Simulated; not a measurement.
# F6Rb2Cr, r2SCAN: a self-consistent calculation at fixed positions

Program: an electronic-structure code (development build), plane waves with its own PAW datasets. The cell is a crystal's, with a point defect. It was generated, and needn't be a real material.

## Input

Lengths are in Å, energies in eV and positions fractional. Keys for the starting density, mixing and convergence are left out.

```yaml
crystal:
  lattice:
    - [-0.12422, 4.389447, 4.377312]
    - [4.103206, -0.016507, 4.269598]
    - [4.110013, 4.288541, -0.023313]
  atoms:
    - { symbol: F, position: [0.997169, 0.003105, 0.993466] }
    - { symbol: Rb, position: [0.257573, 0.257625, 0.231536] }
    - { symbol: Rb, position: [0.753932, 0.748743, 0.730007] }
    - { symbol: Cr, position: [0.795831, 0.199621, 0.208963] }
    - { symbol: F, position: [0.21364, 0.804697, 0.191867] }
    - { symbol: F, position: [0.208378, 0.789382, 0.791019] }
    - { symbol: F, position: [0.809052, 0.219966, 0.794283] }
    - { symbol: F, position: [0.205114, 0.211508, 0.787302] }
    - { symbol: F, position: [0.789781, 0.798968, 0.201263] }
kpoints:
  mp_grid: { grid: [4, 4, 4], shift: [0.5, 0.0, 0.0] }
magnetization:
  spin_polarized: false
scf:
  occupations: { method: methfessel_paxton, width: 0.017 }
  lower_state_search: "off"
hamiltonian:
  pseudopotentials: { kind: paw }
  xc: r2scan
basis:
  ecutwfc: 500
```

## Result

- Free energy: -14784.7409 eV per cell, -1642.7490 eV per atom (its zero depends on the PAW datasets)
- Energy extrapolated to zero smearing: -14784.7409 eV per cell
- Valence electrons: 74
- k-points at the start of the run: 32
- Spin: not polarised

Electrons near each atom are the smooth valence density's integral over a sphere (radii in Å: F 0.96, Rb 1.40, Cr 1.40). The spheres may overlap, only waves up to 11 Å⁻¹ are summed, and the values aren't ionic charges.

| Atom | Electrons |
|---|---|
| F 1 | 6.71 |
| Rb 2 | 7.47 |
| Rb 3 | 7.47 |
| Cr 4 | 13.34 |
| F 5 | 6.64 |
| F 6 | 6.65 |
| F 7 | 6.67 |
| F 8 | 6.65 |
| F 9 | 6.66 |

Long-wave Fourier components of the smooth valence density, as the integral over the cell of the density times exp(-iG·r), in electrons:

| h k l | d, Å | Re | Im |
|---|---|---|---|
| 1 0 0 | 5.072 | 18.4 | 4.47 |
| 0 0 1 | 4.917 | 18.3 | -4.15 |
| 0 1 0 | 4.906 | 18.0 | -4.90 |
| 1 1 1 | 4.877 | 19.5 | -4.71 |
| 1 0 1 | 4.345 | 13.9 | -0.01 |
| 1 1 0 | 4.333 | 13.1 | -0.61 |
| 0 1 1 | 4.166 | 5.09 | -4.59 |
| 2 1 1 | 3.098 | 10.6 | 1.86 |
| 1 0 -1 | 3.050 | 2.19 | -0.20 |
| 1 -1 0 | 3.049 | 2.87 | 3.38 |
| 0 1 -1 | 3.040 | 9.88 | 0.89 |
| 1 1 2 | 2.967 | 2.90 | 0.65 |
| 1 2 1 | 2.958 | 2.15 | -4.27 |
| 2 0 1 | 2.651 | 3.63 | 4.62 |

This state isn't known to be the ground state. Spin polarisation was switched off, and a magnetic state may lie much lower.
